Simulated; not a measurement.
# Mo4Fe8, PBE: a self-consistent calculation at fixed positions

Program: an electronic-structure code (development build), plane waves with its own PAW datasets. The cell is a crystal's, with a point defect. It was generated, and needn't be a real material.

## Input

Lengths are in Å, energies in eV and positions fractional. Keys for the starting density, mixing and convergence are left out.

```yaml
crystal:
  lattice:
    - [4.708327, 0.000465, 0.00128]
    - [-2.353761, 4.074774, -0.001512]
    - [0.002128, -0.001673, 7.817738]
  atoms:
    - { symbol: Mo, position: [0.337032, 0.670897, 0.56884] }
    - { symbol: Mo, position: [0.673809, 0.33335, 0.068749] }
    - { symbol: Fe, position: [0.336368, 0.667842, 0.929161] }
    - { symbol: Mo, position: [0.677653, 0.332357, 0.428431] }
    - { symbol: Fe, position: [0.013983, 0.002763, 0.511297] }
    - { symbol: Fe, position: [0.00036, 0.008771, 0.010058] }
    - { symbol: Fe, position: [0.177238, 0.328037, 0.253879] }
    - { symbol: Fe, position: [0.836257, 0.179403, 0.754174] }
    - { symbol: Fe, position: [0.663542, 0.834945, 0.261163] }
    - { symbol: Fe, position: [0.842722, 0.668844, 0.747237] }
    - { symbol: Mo, position: [0.177072, 0.830585, 0.244749] }
    - { symbol: Fe, position: [0.351665, 0.174743, 0.739548] }
kpoints:
  mp_grid: { grid: [5, 5, 3], shift: [0.0, 0.0, 0.5] }
magnetization:
  spin_polarized: false
scf:
  occupations: { method: fermi_dirac }
  lower_state_search: "off"
hamiltonian:
  pseudopotentials: { kind: paw }
  xc: pbe
basis:
  ecutwfc: 420
```

## Result

- Free energy: -55665.8768 eV per cell, -4638.8231 eV per atom (its zero depends on the PAW datasets)
- Energy extrapolated to zero smearing: -55665.5382 eV per cell
- Valence electrons: 184
- k-points at the start of the run: 38
- Spin: not polarised

Electrons near each atom are the smooth valence density's integral over a sphere (radii in Å: Mo 1.40, Fe 1.40). The spheres may overlap, only waves up to 11 Å⁻¹ are summed, and the values aren't ionic charges.

| Atom | Electrons |
|---|---|
| Mo 1 | 12.67 |
| Mo 2 | 12.64 |
| Fe 3 | 15.57 |
| Mo 4 | 12.75 |
| Fe 5 | 16.43 |
| Fe 6 | 16.25 |
| Fe 7 | 16.58 |
| Fe 8 | 16.25 |
| Fe 9 | 16.56 |
| Fe 10 | 16.27 |
| Mo 11 | 13.40 |
| Fe 12 | 16.30 |

Long-wave Fourier components of the smooth valence density, as its integral over the cell times exp(-iG·r), in electrons:

| h k l | d, Å | Re | Im |
|---|---|---|---|
| 0 0 1 | 7.818 | 0.36 | 3.55 |
| 1 0 0 | 4.077 | 15.0 | -0.98 |
| 1 -1 0 | 4.077 | 16.9 | 4.88 |
| 0 1 0 | 4.075 | 15.8 | -1.71 |
| 0 0 2 | 3.909 | -21.9 | -0.19 |
| 1 -1 1 | 3.616 | 8.65 | 0.17 |
| 1 0 1 | 3.615 | -5.71 | 0.03 |
| 1 0 -1 | 3.615 | 4.28 | -3.21 |
| 0 1 -1 | 3.614 | -6.43 | 2.58 |
| 1 -1 -1 | 3.614 | -13.9 | 7.92 |
| 0 1 1 | 3.613 | 2.35 | 1.65 |
| 1 -1 2 | 2.822 | -7.34 | -4.46 |
| 1 0 2 | 2.822 | 3.85 | -9.97 |
| 0 1 -2 | 2.821 | 6.98 | 10.1 |

This state isn't known to be the ground state.
